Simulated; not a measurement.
# Pt4In2Sr4, r2SCAN: a self-consistent calculation at fixed positions

Program: an electronic-structure code (development build), plane waves with its own PAW datasets. The cell is strained, with displaced atoms. It was generated, and needn't be a real material.

## Input

Lengths are in Å, energies in eV and positions fractional. Keys for the starting density, mixing and convergence are left out.

```yaml
crystal:
  lattice:
    - [5.145192, 3.020141, -0.078424]
    - [5.128426, -2.991401, 0.086103]
    - [1.886748, 0.227355, -8.051106]
  atoms:
    - { symbol: Pt, position: [0.238704, 0.9968, 0.988269] }
    - { symbol: Pt, position: [0.0014, 0.7309, 0.494577] }
    - { symbol: Pt, position: [0.706131, 0.007753, 0.998941] }
    - { symbol: Pt, position: [0.985105, 0.276178, 0.513884] }
    - { symbol: In, position: [0.133783, 0.886523, 0.736861] }
    - { symbol: In, position: [0.847371, 0.169968, 0.278373] }
    - { symbol: Sr, position: [0.490648, 0.221184, 0.652674] }
    - { symbol: Sr, position: [0.794292, 0.464387, 0.856786] }
    - { symbol: Sr, position: [0.507958, 0.778284, 0.348477] }
    - { symbol: Sr, position: [0.20901, 0.479456, 0.145705] }
kpoints:
  mp_grid: { grid: [4, 4, 3], shift: [0.5, 0.5, 0.5] }
magnetization:
  spin_polarized: false
scf:
  occupations: { method: fermi_dirac }
  lower_state_search: "off"
hamiltonian:
  pseudopotentials: { kind: paw }
  xc: r2scan
basis:
  ecutwfc: 500
```

## Result

- Free energy: -75599.5638 eV per cell, -7559.9564 eV per atom (its zero depends on the PAW datasets)
- Energy extrapolated to zero smearing: -75599.5082 eV per cell
- Valence electrons: 138
- k-points at the start of the run: 24
- Spin: not polarised

Electrons near each atom are the smooth valence density's integral over a sphere (radii in Å: Pt 1.40, In 1.40, Sr 1.40). The spheres may overlap, only waves up to 11 Å⁻¹ are summed, and the values aren't ionic charges.

| Atom | Electrons |
|---|---|
| Pt 1 | 17.02 |
| Pt 2 | 17.00 |
| Pt 3 | 16.96 |
| Pt 4 | 17.13 |
| In 5 | 11.71 |
| In 6 | 11.64 |
| Sr 7 | 8.08 |
| Sr 8 | 8.11 |
| Sr 9 | 8.07 |
| Sr 10 | 8.07 |

Long-wave Fourier components of the smooth valence density, as its integral over the cell times exp(-iG·r), in electrons:

| h k l | d, Å | Re | Im |
|---|---|---|---|
| 0 0 1 | 8.043 | -2.39 | 2.34 |
| 0 1 0 | 5.165 | 27.4 | -5.28 |
| 1 0 0 | 5.133 | 29.6 | 1.45 |
| 1 1 0 | 5.002 | 9.58 | -3.36 |
| 1 1 1 | 4.761 | 0.56 | 1.49 |
| 1 0 1 | 4.689 | -16.8 | -0.57 |
| 0 1 1 | 4.492 | 19.7 | 2.91 |
| 0 1 -1 | 4.213 | 23.6 | -4.87 |
| 1 0 -1 | 4.037 | -28.7 | -4.05 |
| 0 0 2 | 4.022 | 28.7 | 2.58 |
| 1 1 -1 | 3.871 | -4.04 | -1.85 |
| 1 1 2 | 3.554 | 0.26 | 5.39 |
| 1 0 2 | 3.452 | 2.29 | 0.26 |
| 0 1 2 | 3.287 | 3.67 | 4.31 |

This state isn't known to be the ground state.
